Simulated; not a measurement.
# Co8Sn8, PBE: a self-consistent calculation at fixed positions

Program: an electronic-structure code (development build), plane waves with its own PAW datasets. The cell is a known structure type with other elements put in, then strained and with its atoms displaced. It was generated, and needn't be a real material.

## Input

Lengths are in Å, energies in eV and positions fractional. Keys for the starting density, mixing and convergence are left out.

```yaml
crystal:
  lattice:
    - [5.807586, 0.003845, 0.039889]
    - [0.004786, 7.357865, 0.032482]
    - [0.052058, 0.034051, 7.656089]
  atoms:
    - { symbol: Co, position: [0.455138, 0.110269, 0.88556] }
    - { symbol: Co, position: [0.035329, 0.899467, 0.359005] }
    - { symbol: Co, position: [0.942109, 0.375838, 0.140649] }
    - { symbol: Co, position: [0.526274, 0.630394, 0.631197] }
    - { symbol: Co, position: [0.538153, 0.886692, 0.13756] }
    - { symbol: Co, position: [0.937834, 0.126147, 0.628524] }
    - { symbol: Co, position: [0.051881, 0.611195, 0.859887] }
    - { symbol: Co, position: [0.436897, 0.395251, 0.371167] }
    - { symbol: Sn, position: [0.149505, 0.06281, 0.119695] }
    - { symbol: Sn, position: [0.340519, 0.914041, 0.622098] }
    - { symbol: Sn, position: [0.643415, 0.404992, 0.889039] }
    - { symbol: Sn, position: [0.843648, 0.569571, 0.367383] }
    - { symbol: Sn, position: [0.851398, 0.922388, 0.894372] }
    - { symbol: Sn, position: [0.653901, 0.093339, 0.395877] }
    - { symbol: Sn, position: [0.354052, 0.60142, 0.127916] }
    - { symbol: Sn, position: [0.131482, 0.415833, 0.613428] }
kpoints:
  mp_grid: { grid: [3, 3, 3], shift: [0.5, 0.0, 0.0] }
magnetization:
  spin_polarized: false
scf:
  occupations: { method: fermi_dirac }
  lower_state_search: "off"
hamiltonian:
  pseudopotentials: { kind: paw }
  xc: pbe
basis:
  ecutwfc: 420
```

## Result

- Free energy: -89191.6047 eV per cell, -5574.4753 eV per atom (its zero depends on the PAW datasets)
- Energy extrapolated to zero smearing: -89191.1887 eV per cell
- Valence electrons: 248
- k-points at the start of the run: 14
- Spin: not polarised

Electrons near each atom are the smooth valence density's integral over a sphere (radii in Å: Co 1.39, Sn 1.40). The spheres may overlap, only waves up to 11 Å⁻¹ are summed, and the values aren't ionic charges.

| Atom | Electrons |
|---|---|
| Co 1 | 16.60 |
| Co 2 | 16.63 |
| Co 3 | 16.56 |
| Co 4 | 16.50 |
| Co 5 | 16.68 |
| Co 6 | 16.62 |
| Co 7 | 16.47 |
| Co 8 | 16.57 |
| Sn 9 | 12.54 |
| Sn 10 | 12.36 |
| Sn 11 | 12.32 |
| Sn 12 | 12.38 |
| Sn 13 | 12.39 |
| Sn 14 | 12.39 |
| Sn 15 | 12.37 |
| Sn 16 | 12.44 |

Long-wave Fourier components of the smooth valence density, as its integral over the cell times exp(-iG·r), in electrons:

| h k l | d, Å | Re | Im |
|---|---|---|---|
| 0 0 1 | 7.655 | 0.14 | -4.20 |
| 0 1 0 | 7.358 | 2.60 | -0.82 |
| 1 0 0 | 5.807 | 0.06 | -0.30 |
| 0 1 1 | 5.328 | 4.26 | 1.36 |
| 0 1 -1 | 5.282 | 3.92 | 2.60 |
| 1 0 1 | 4.657 | -0.86 | 0.08 |
| 1 0 -1 | 4.596 | -3.36 | 0.82 |
| 1 1 0 | 4.561 | 6.86 | -3.50 |
| 1 -1 0 | 4.556 | -6.52 | 6.31 |
| 1 1 1 | 3.947 | -27.4 | -1.34 |
| 1 -1 1 | 3.924 | -27.2 | -13.1 |
| 1 -1 -1 | 3.906 | -21.6 | -3.28 |
| 1 1 -1 | 3.891 | -20.3 | 1.74 |
| 0 0 2 | 3.828 | -3.16 | -0.87 |

This state isn't known to be the ground state.
